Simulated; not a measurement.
# Zr2C2N2H10, BLYP: a self-consistent calculation at fixed positions

Program: an electronic-structure code (development build), plane waves with its own PAW datasets. The cell is a known structure type with other elements put in, at an estimated volume. It was generated, and needn't be a real material.

## Input

Lengths are in Å, energies in eV and positions fractional. Keys for the starting density, mixing and convergence are left out.

```yaml
crystal:
  lattice:
    - [3.239503, 2.862607, 0.0]
    - [3.239503, -2.862607, 0.0]
    - [0.0, 0.0, -8.014429]
  atoms:
    - { symbol: Zr, position: [0.65433, 0.34567, 0.15496] }
    - { symbol: Zr, position: [0.34567, 0.65433, 0.65496] }
    - { symbol: C, position: [0.8555, 0.1445, 0.9748] }
    - { symbol: C, position: [0.1445, 0.8555, 0.4748] }
    - { symbol: "N", position: [0.1028, 0.8972, 0.0465] }
    - { symbol: "N", position: [0.8972, 0.1028, 0.5465] }
    - { symbol: H, position: [0.97, 0.316, 0.908] }
    - { symbol: H, position: [0.03, 0.684, 0.408] }
    - { symbol: H, position: [0.684, 0.03, 0.908] }
    - { symbol: H, position: [0.316, 0.97, 0.408] }
    - { symbol: H, position: [0.212899, 0.787101, 0.951919] }
    - { symbol: H, position: [0.787101, 0.212899, 0.451919] }
    - { symbol: H, position: [0.011496, 0.7436, 0.116048] }
    - { symbol: H, position: [0.988504, 0.2564, 0.616048] }
    - { symbol: H, position: [0.2564, 0.988504, 0.116048] }
    - { symbol: H, position: [0.7436, 0.011496, 0.616048] }
kpoints:
  mp_grid: { grid: [4, 4, 3], shift: [0.0, 0.0, 0.0] }
magnetization:
  spin_polarized: false
scf:
  occupations: { method: fermi_dirac }
  lower_state_search: "off"
hamiltonian:
  pseudopotentials: { kind: paw }
  xc: blyp
basis:
  ecutwfc: 420
```

## Result

- Free energy: -9813.9370 eV per cell, -613.3711 eV per atom (its zero depends on the PAW datasets)
- Energy extrapolated to zero smearing: -9813.7898 eV per cell
- Valence electrons: 52
- k-points at the start of the run: 14
- Spin: not polarised

Electrons near each atom are the smooth valence density's integral over a sphere (radii in Å: Zr 1.40, C 1.06, N 1.02, H 0.66). The spheres may overlap, only waves up to 11 Å⁻¹ are summed, and the values aren't ionic charges.

| Atom | Electrons |
|---|---|
| Zr 1 | 10.49 |
| Zr 2 | 10.49 |
| C 3 | 4.77 |
| C 4 | 4.77 |
| N 5 | 5.75 |
| N 6 | 5.75 |
| H 7 | 0.88 |
| H 8 | 0.88 |
| H 9 | 0.88 |
| H 10 | 0.88 |
| H 11 | 1.04 |
| H 12 | 1.04 |
| H 13 | 1.04 |
| H 14 | 1.04 |
| H 15 | 1.04 |
| H 16 | 1.04 |

Long-wave Fourier components of the smooth valence density, as its integral over the cell times exp(-iG·r), in electrons:

| h k l | d, Å | Re | Im |
|---|---|---|---|
| 0 1 0 | 4.290 | 3.63 | 0.00 |
| 1 0 0 | 4.290 | 3.63 | 0.00 |
| 0 0 2 | 4.007 | 9.20 | -16.4 |
| 0 1 1 | 3.782 | -6.73 | -6.11 |
| 0 1 -1 | 3.782 | 6.73 | -6.11 |
| 1 0 1 | 3.782 | 6.73 | 6.11 |
| 1 0 -1 | 3.782 | -6.73 | 6.11 |
| 1 1 0 | 3.240 | 25.9 | 0.00 |
| 0 1 2 | 2.929 | 10.1 | 3.82 |
| 0 1 -2 | 2.929 | 10.1 | -3.82 |
| 1 0 2 | 2.929 | 10.1 | 3.82 |
| 1 0 -2 | 2.929 | 10.1 | -3.82 |
| 1 -1 0 | 2.863 | -6.40 | 0.00 |
| 1 -1 1 | 2.696 | -12.8 | -7.40 |

This state isn't known to be the ground state.
